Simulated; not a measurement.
# Ga4Fe8Ti4, PBE: a self-consistent calculation at fixed positions

Program: an electronic-structure code (development build), plane waves with its own PAW datasets. The cell is a crystal's, with a point defect. It was generated, and needn't be a real material.

## Input

Lengths are in Å, energies in eV and positions fractional. Keys for the starting density, mixing and convergence are left out.

```yaml
crystal:
  lattice:
    - [-5.917081, -0.085518, -0.033049]
    - [0.033049, -0.013075, 6.104718]
    - [3.060584, 6.027928, 3.055809]
  atoms:
    - { symbol: Ga, position: [0.969198, 0.02393, 0.984703] }
    - { symbol: Ga, position: [0.516757, 0.48111, 0.00412] }
    - { symbol: Fe, position: [0.718637, 0.722818, 0.501687] }
    - { symbol: Ga, position: [0.217065, 0.259454, 0.487367] }
    - { symbol: Ti, position: [0.699725, 0.278998, 0.497544] }
    - { symbol: Ti, position: [0.281314, 0.721808, 0.49222] }
    - { symbol: Ti, position: [0.009661, 0.451529, 0.006204] }
    - { symbol: Ti, position: [0.491185, 0.98804, 0.991349] }
    - { symbol: Fe, position: [0.887354, 0.150761, 0.255352] }
    - { symbol: Fe, position: [0.357215, 0.686647, 0.19886] }
    - { symbol: Fe, position: [0.57828, 0.90202, 0.709348] }
    - { symbol: Fe, position: [0.129497, 0.374501, 0.734147] }
    - { symbol: Fe, position: [0.595642, 0.361193, 0.766397] }
    - { symbol: Fe, position: [0.156096, 0.891874, 0.741296] }
    - { symbol: Fe, position: [0.921878, 0.610216, 0.266122] }
    - { symbol: Ga, position: [0.371482, 0.116275, 0.275716] }
kpoints:
  mp_grid: { grid: [4, 4, 3], shift: [0.0, 0.5, 0.5] }
magnetization:
  spin_polarized: false
scf:
  occupations: { method: fermi_dirac }
  lower_state_search: "off"
hamiltonian:
  pseudopotentials: { kind: paw }
  xc: pbe
basis:
  ecutwfc: 420
```

## Result

- Free energy: -60974.0509 eV per cell, -3810.8782 eV per atom (its zero depends on the PAW datasets)
- Energy extrapolated to zero smearing: -60973.6845 eV per cell
- Valence electrons: 228
- k-points at the start of the run: 24
- Spin: not polarised

Electrons near each atom are the smooth valence density's integral over a sphere (radii in Å: Ga 1.40, Fe 1.40, Ti 1.40). The spheres may overlap, only waves up to 11 Å⁻¹ are summed, and the values aren't ionic charges.

| Atom | Electrons |
|---|---|
| Ga 1 | 12.34 |
| Ga 2 | 12.35 |
| Fe 3 | 15.69 |
| Ga 4 | 12.77 |
| Ti 5 | 11.07 |
| Ti 6 | 11.35 |
| Ti 7 | 11.12 |
| Ti 8 | 11.30 |
| Fe 9 | 15.90 |
| Fe 10 | 15.99 |
| Fe 11 | 15.91 |
| Fe 12 | 15.85 |
| Fe 13 | 16.11 |
| Fe 14 | 15.71 |
| Fe 15 | 15.85 |
| Ga 16 | 12.56 |

Long-wave Fourier components of the smooth valence density, as the integral over the cell of the density times exp(-iG·r), in electrons:

| h k l | d, Å | Re | Im |
|---|---|---|---|
| 0 0 1 | 5.990 | -6.66 | 2.83 |
| 0 1 0 | 5.449 | -2.53 | -3.37 |
| 0 1 1 | 5.429 | 7.04 | -0.74 |
| 1 0 -1 | 5.365 | -0.65 | 10.3 |
| 1 0 0 | 5.244 | -5.58 | -6.01 |
| 1 -1 -1 | 4.272 | -7.63 | -4.00 |
| 1 1 0 | 4.225 | -0.27 | -14.9 |
| 1 -1 -2 | 3.507 | 5.88 | 1.46 |
| 1 1 -1 | 3.491 | 22.8 | 3.75 |
| 1 -1 0 | 3.449 | -6.95 | 7.01 |
| 1 1 1 | 3.414 | 16.7 | 0.79 |
| 1 0 -2 | 3.355 | -3.20 | 5.00 |
| 0 1 -1 | 3.349 | -4.13 | -9.40 |
| 0 1 2 | 3.335 | 5.28 | 2.81 |

This state isn't known to be the ground state. Spin polarisation was switched off, and a magnetic state may lie much lower.
